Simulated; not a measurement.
# Ni2W2, PBE0: a self-consistent calculation at fixed positions

Program: an electronic-structure code (development build), plane waves with its own PAW datasets. The cell is a known structure type with other elements put in, at an estimated volume. It was generated, and needn't be a real material.

## Input

Lengths are in Å, energies in eV and positions fractional. Keys for the starting density, mixing and convergence are left out.

```yaml
crystal:
  lattice:
    - [1.79563237, 3.11012325, 0.0]
    - [-1.79563237, 3.11012325, 0.0]
    - [0.0, 0.0, 4.33989081]
  atoms:
    - { symbol: Ni, position: [0.0, 0.0, 0.0] }
    - { symbol: Ni, position: [0.0, 0.0, 0.5] }
    - { symbol: W, position: [0.33333, 0.33334, 0.25] }
    - { symbol: W, position: [0.66666, 0.66667, 0.75] }
kpoints:
  mp_grid: { grid: [4, 4, 3], shift: [0, 0, 0] }
magnetization:
  spin_polarized: false
scf:
  occupations: { method: fermi_dirac }
hamiltonian:
  pseudopotentials: { kind: paw }
  xc: pbe0
basis:
  ecutwfc: 420
```

## Result

The hybrid ran on the mesh above. Its free energy and density were then corrected to a 6×6×4 mesh, by adding the change that a PBE run showed between the two meshes.

- Free energy: -32437.2569 eV per cell, -8109.3142 eV per atom (its zero depends on the PAW datasets)
- Valence electrons: 64
- k-points at the start of the run: 8
- Spin: not polarised

Electrons near each atom are the smooth valence density's integral over a sphere (radii in Å: Ni 1.38, W 1.40). The spheres may overlap, only waves up to 11 Å⁻¹ are summed, and the values aren't ionic charges.

| Atom | Electrons |
|---|---|
| Ni 1 | 19.44 |
| Ni 2 | 19.44 |
| W 3 | 12.80 |
| W 4 | 12.80 |

Long-wave Fourier components of the smooth valence density, as the integral over the cell of the density times exp(-iG·r), in electrons:

| h k l | d, Å | Re | Im |
|---|---|---|---|
| 0 1 0 | 3.110 | 20.2 | 0.00 |
| 1 0 0 | 3.110 | 20.2 | 0.00 |
| 1 1 0 | 3.110 | 20.2 | 0.00 |
| 0 1 1 | 2.528 | -10.0 | 0.00 |
| 0 1 -1 | 2.528 | 10.0 | 0.00 |
| 1 0 1 | 2.528 | -10.0 | 0.00 |
| 1 0 -1 | 2.528 | 10.0 | 0.00 |
| 1 1 1 | 2.528 | 10.0 | 0.00 |
| 1 1 -1 | 2.528 | -10.0 | 0.00 |
| 0 0 2 | 2.170 | 13.5 | 0.00 |
| 1 -1 0 | 1.796 | 24.9 | 0.00 |
| 2 1 0 | 1.796 | 24.9 | 0.00 |
| 1 2 0 | 1.796 | 24.9 | 0.00 |
| 0 1 2 | 1.780 | 21.8 | 0.00 |

This state isn't known to be the ground state. Spin polarisation was switched off, and a magnetic state may lie much lower.
